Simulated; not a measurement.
# YPd3, HSE06: a self-consistent calculation at fixed positions

Program: an electronic-structure code (development build), plane waves with its own PAW datasets. The cell is a known structure type with other elements put in, then strained and with its atoms displaced. It was generated, and needn't be a real material.

## Input

Lengths are in Å, energies in eV and positions fractional. Keys for the starting density, mixing and convergence are left out.

```yaml
crystal:
  lattice:
    - [3.995166, 0.133592, 0.02258]
    - [0.133592, 4.121348, 0.207423]
    - [0.02258, 0.207423, 3.948777]
  atoms:
    - { symbol: "Y", position: [0.98371, 0.995259, 0.007314] }
    - { symbol: Pd, position: [0.994003, 0.51086, 0.48748] }
    - { symbol: Pd, position: [0.527525, 0.992061, 0.504174] }
    - { symbol: Pd, position: [0.513965, 0.483249, 0.004805] }
kpoints:
  mp_grid: { grid: [3, 3, 3], shift: [0, 0, 0] }
magnetization:
  spin_polarized: false
scf:
  occupations: { method: fermi_dirac }
hamiltonian:
  pseudopotentials: { kind: paw }
  xc: hse06
basis:
  ecutwfc: 420
```

## Result

The hybrid ran on the mesh above. Its free energy and density were then corrected to a 5×5×5 mesh, by adding the change that a PBE run showed between the two meshes.

- Free energy: -24780.3696 eV per cell, -6195.0924 eV per atom (its zero depends on the PAW datasets)
- Valence electrons: 65
- k-points at the start of the run: 14
- Spin: not polarised

Electrons near each atom are the smooth valence density's integral over a sphere (radii in Å: Y 1.40, Pd 1.40). The spheres may overlap, only waves up to 11 Å⁻¹ are summed, and the values aren't ionic charges.

| Atom | Electrons |
|---|---|
| Y 1 | 9.15 |
| Pd 2 | 17.53 |
| Pd 3 | 17.54 |
| Pd 4 | 17.52 |

Long-wave Fourier components of the smooth valence density, as its integral over the cell times exp(-iG·r), in electrons:

| h k l | d, Å | Re | Im |
|---|---|---|---|
| 0 1 0 | 4.098 | -7.06 | 0.40 |
| 1 0 0 | 3.989 | -6.89 | 4.90 |
| 0 0 1 | 3.933 | -7.06 | -1.47 |
| 0 1 1 | 2.995 | -6.41 | -1.13 |
| 1 1 0 | 2.956 | -6.35 | 2.69 |
| 1 0 1 | 2.810 | -6.31 | -1.90 |
| 1 0 -1 | 2.792 | -6.36 | 0.21 |
| 1 -1 0 | 2.770 | -6.07 | -0.49 |
| 0 1 -1 | 2.703 | -6.11 | -3.49 |
| 1 1 1 | 2.457 | 33.0 | -0.76 |
| 1 -1 -1 | 2.337 | 30.8 | -2.60 |
| 1 1 -1 | 2.279 | 30.0 | -0.80 |
| 1 -1 1 | 2.199 | 28.2 | -2.33 |
| 0 2 0 | 2.049 | 25.7 | 1.50 |

This state isn't known to be the ground state.
